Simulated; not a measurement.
# GeSrP2O8, a composed functional: a self-consistent calculation at fixed positions

Program: an electronic-structure code (development build), plane waves with its own PAW datasets. The cell is a slab in vacuum. It was generated, and needn't be a real material.

## Input

Lengths are in Å, energies in eV and positions fractional. Keys for the starting density, mixing and convergence are left out.

```yaml
crystal:
  lattice:
    - [4.537189, 0.0, 0.0]
    - [-0.81564, 7.308256, 0.0]
    - [0.0, 0.0, 16.780926]
  atoms:
    - { symbol: Ge, position: [0.858892, 0.025403, 0.088711] }
    - { symbol: Sr, position: [0.840065, 0.503688, 0.089724] }
    - { symbol: P, position: [0.296214, 0.832197, 0.183229] }
    - { symbol: P, position: [0.905044, 0.257881, 0.256044] }
    - { symbol: O, position: [0.492533, 0.977175, 0.149748] }
    - { symbol: O, position: [0.184579, 0.05166, 0.028529] }
    - { symbol: O, position: [0.382649, 0.636758, 0.166377] }
    - { symbol: O, position: [0.291824, 0.401853, 0.007783] }
    - { symbol: O, position: [0.005487, 0.843807, 0.149747] }
    - { symbol: O, position: [0.937262, 0.212884, 0.157642] }
    - { symbol: O, position: [0.672616, 0.200685, 0.026627] }
    - { symbol: O, position: [0.737683, 0.814297, 0.013154] }
kpoints:
  mp_grid: { grid: [4, 3, 1], shift: [0.5, 0.5, 0.0] }
magnetization:
  spin_polarized: false
scf:
  occupations: { method: gaussian, width: 0.0107 }
  lower_state_search: "off"
hamiltonian:
  pseudopotentials: { kind: paw }
  xc: { exchange: pbe, correlation: pbe }
basis:
  ecutwfc: 420
```

## Result

- Free energy: -13875.9530 eV per cell, -1156.3294 eV per atom (its zero depends on the PAW datasets)
- Energy extrapolated to zero smearing: -13875.9518 eV per cell
- Valence electrons: 82
- k-points at the start of the run: 6
- Spin: not polarised

Electrons near each atom are the smooth valence density's integral over a sphere (radii in Å: Ge 1.40, Sr 1.40, P 1.39, O 0.95). The spheres may overlap, only waves up to 11 Å⁻¹ are summed, and the values aren't ionic charges.

| Atom | Electrons |
|---|---|
| Ge 1 | 14.55 |
| Sr 2 | 8.01 |
| P 3 | 9.31 |
| P 4 | 4.56 |
| O 5 | 6.01 |
| O 6 | 5.39 |
| O 7 | 5.77 |
| O 8 | 5.20 |
| O 9 | 6.04 |
| O 10 | 5.78 |
| O 11 | 5.38 |
| O 12 | 5.34 |

Long-wave Fourier components of the smooth valence density, as the integral over the cell of the density times exp(-iG·r), in electrons:

| h k l | d, Å | Re | Im |
|---|---|---|---|
| 0 0 1 | 16.781 | 58.6 | -43.9 |
| 0 0 2 | 8.390 | 16.1 | -49.1 |
| 0 1 0 | 7.308 | 17.2 | -3.37 |
| 0 1 1 | 6.700 | 14.0 | -12.7 |
| 0 1 -1 | 6.700 | 12.2 | 7.02 |
| 0 0 3 | 5.594 | -6.16 | -26.8 |
| 0 1 2 | 5.511 | 6.98 | -19.2 |
| 0 1 -2 | 5.511 | 0.98 | 7.85 |
| 1 0 0 | 4.509 | 11.0 | 11.3 |
| 0 1 3 | 4.442 | -4.81 | -20.6 |
| 0 1 -3 | 4.442 | -2.43 | -0.45 |
| 1 0 1 | 4.355 | 12.1 | 2.21 |
| 1 0 -1 | 4.355 | 1.98 | 17.7 |
| 0 0 4 | 4.195 | -5.15 | -6.19 |

This state isn't known to be the ground state.
